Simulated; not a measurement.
# Ba4As2, PBE: a self-consistent calculation at fixed positions

Program: an electronic-structure code (development build), plane waves with its own PAW datasets. The cell is strained, with displaced atoms. It was generated, and needn't be a real material.

## Input

Lengths are in Å, energies in eV and positions fractional. Keys for the starting density, mixing and convergence are left out.

```yaml
crystal:
  lattice:
    - [-0.000888, 5.04481, 0.006527]
    - [5.046346, -0.000888, -0.004035]
    - [2.529557, 2.510917, -8.546222]
  atoms:
    - { symbol: Ba, position: [0.518728, 0.020795, 0.987316] }
    - { symbol: Ba, position: [0.992659, 0.529136, 0.987702] }
    - { symbol: Ba, position: [0.313453, 0.345643, 0.33834] }
    - { symbol: Ba, position: [0.644068, 0.694565, 0.649443] }
    - { symbol: As, position: [0.118213, 0.131545, 0.72614] }
    - { symbol: As, position: [0.8717, 0.864807, 0.282682] }
kpoints:
  mp_grid: { grid: [4, 4, 2], shift: [0.5, 0.5, 0.0] }
magnetization:
  spin_polarized: false
scf:
  occupations: { method: fermi_dirac }
  lower_state_search: "off"
hamiltonian:
  pseudopotentials: { kind: paw }
  xc: pbe
basis:
  ecutwfc: 420
```

## Result

- Free energy: -33515.1980 eV per cell, -5585.8663 eV per atom (its zero depends on the PAW datasets)
- Energy extrapolated to zero smearing: -33515.1401 eV per cell
- Valence electrons: 70
- k-points at the start of the run: 16
- Spin: not polarised

Electrons near each atom are the smooth valence density's integral over a sphere (radii in Å: Ba 1.40, As 1.40). The spheres may overlap, only waves up to 11 Å⁻¹ are summed, and the values aren't ionic charges.

| Atom | Electrons |
|---|---|
| Ba 1 | 7.45 |
| Ba 2 | 7.45 |
| Ba 3 | 7.36 |
| Ba 4 | 7.38 |
| As 5 | 14.01 |
| As 6 | 13.98 |

Long-wave Fourier components of the smooth valence density, as its integral over the cell times exp(-iG·r), in electrons:

| h k l | d, Å | Re | Im |
|---|---|---|---|
| 0 0 1 | 8.547 | 2.51 | 1.10 |
| 0 1 1 | 4.842 | 9.70 | 0.63 |
| 1 0 0 | 4.842 | 12.0 | 0.78 |
| 0 1 0 | 4.838 | 11.5 | 1.28 |
| 1 0 1 | 4.835 | 8.99 | 0.14 |
| 0 0 2 | 4.274 | -16.0 | 2.74 |
| 1 0 -1 | 3.782 | -9.32 | 0.60 |
| 0 1 2 | 3.781 | -11.1 | 0.72 |
| 0 1 -1 | 3.775 | -10.3 | -2.10 |
| 1 0 2 | 3.772 | -12.1 | 3.27 |
| 1 -1 0 | 3.568 | 22.5 | 1.69 |
| 1 1 1 | 3.567 | 22.6 | 1.76 |
| 1 -1 -1 | 3.296 | -14.2 | -1.34 |
| 1 1 0 | 3.293 | -12.9 | 1.43 |

This state isn't known to be the ground state.
